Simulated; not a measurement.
# Cu2Yb2As4, a composed functional: a self-consistent calculation at fixed positions

Program: an electronic-structure code (development build), plane waves with its own PAW datasets. The cell is strained, with displaced atoms. It was generated, and needn't be a real material.

## Input

Lengths are in Å, energies in eV and positions fractional. Keys for the starting density, mixing and convergence are left out.

```yaml
crystal:
  lattice:
    - [3.722638, 0.014093, -0.007455]
    - [0.014093, 3.766279, -0.074574]
    - [-0.018905, -0.189113, 9.799781]
  atoms:
    - { symbol: Cu, position: [0.716217, 0.193621, 0.496414] }
    - { symbol: Cu, position: [0.203627, 0.726957, 0.508869] }
    - { symbol: Yb, position: [0.253905, 0.32558, 0.209045] }
    - { symbol: Yb, position: [0.749908, 0.758421, 0.773927] }
    - { symbol: As, position: [0.710128, 0.289002, 0.983658] }
    - { symbol: As, position: [0.242727, 0.732657, 0.014064] }
    - { symbol: As, position: [0.773831, 0.763044, 0.323414] }
    - { symbol: As, position: [0.32158, 0.273826, 0.658335] }
kpoints:
  mp_grid: { grid: [5, 5, 2], shift: [0.5, 0.0, 0.0] }
magnetization:
  spin_polarized: false
scf:
  occupations: { method: gaussian, width: 0.2312 }
  lower_state_search: "off"
hamiltonian:
  pseudopotentials: { kind: paw }
  xc: { exchange: { slater: 0.52, pbe: 0.48 }, correlation: pbesol }
basis:
  ecutwfc: 420
```

## Result

- Free energy: -59650.1340 eV per cell, -7456.2667 eV per atom (its zero depends on the PAW datasets)
- Energy extrapolated to zero smearing: -59650.0402 eV per cell
- Valence electrons: 146
- k-points at the start of the run: 26
- Spin: not polarised

Electrons near each atom are the smooth valence density's integral over a sphere (radii in Å: Cu 1.40, Yb 1.40, As 1.40). The spheres may overlap, only waves up to 11 Å⁻¹ are summed, and the values aren't ionic charges.

| Atom | Electrons |
|---|---|
| Cu 1 | 18.95 |
| Cu 2 | 18.82 |
| Yb 3 | 22.36 |
| Yb 4 | 22.25 |
| As 5 | 14.30 |
| As 6 | 14.35 |
| As 7 | 14.30 |
| As 8 | 14.49 |

Long-wave Fourier components of the smooth valence density, as its integral over the cell times exp(-iG·r), in electrons:

| h k l | d, Å | Re | Im |
|---|---|---|---|
| 0 0 1 | 9.794 | -13.3 | 0.49 |
| 0 0 2 | 4.897 | 8.73 | -6.26 |
| 0 1 0 | 3.764 | -9.09 | 3.21 |
| 1 0 0 | 3.723 | -4.83 | 0.96 |
| 0 1 -1 | 3.560 | 4.60 | -7.15 |
| 1 0 -1 | 3.484 | 16.0 | 3.11 |
| 1 0 1 | 3.475 | -19.3 | -7.09 |
| 0 1 1 | 3.468 | -21.4 | 5.39 |
| 0 0 3 | 3.265 | -8.37 | 2.40 |
| 0 1 -2 | 3.042 | 28.8 | -10.3 |
| 1 0 -2 | 2.969 | 35.3 | -7.89 |
| 1 0 2 | 2.958 | -34.5 | 0.50 |
| 0 1 2 | 2.930 | -17.5 | 2.14 |
| 1 1 0 | 2.657 | -2.66 | 30.1 |

This state isn't known to be the ground state.
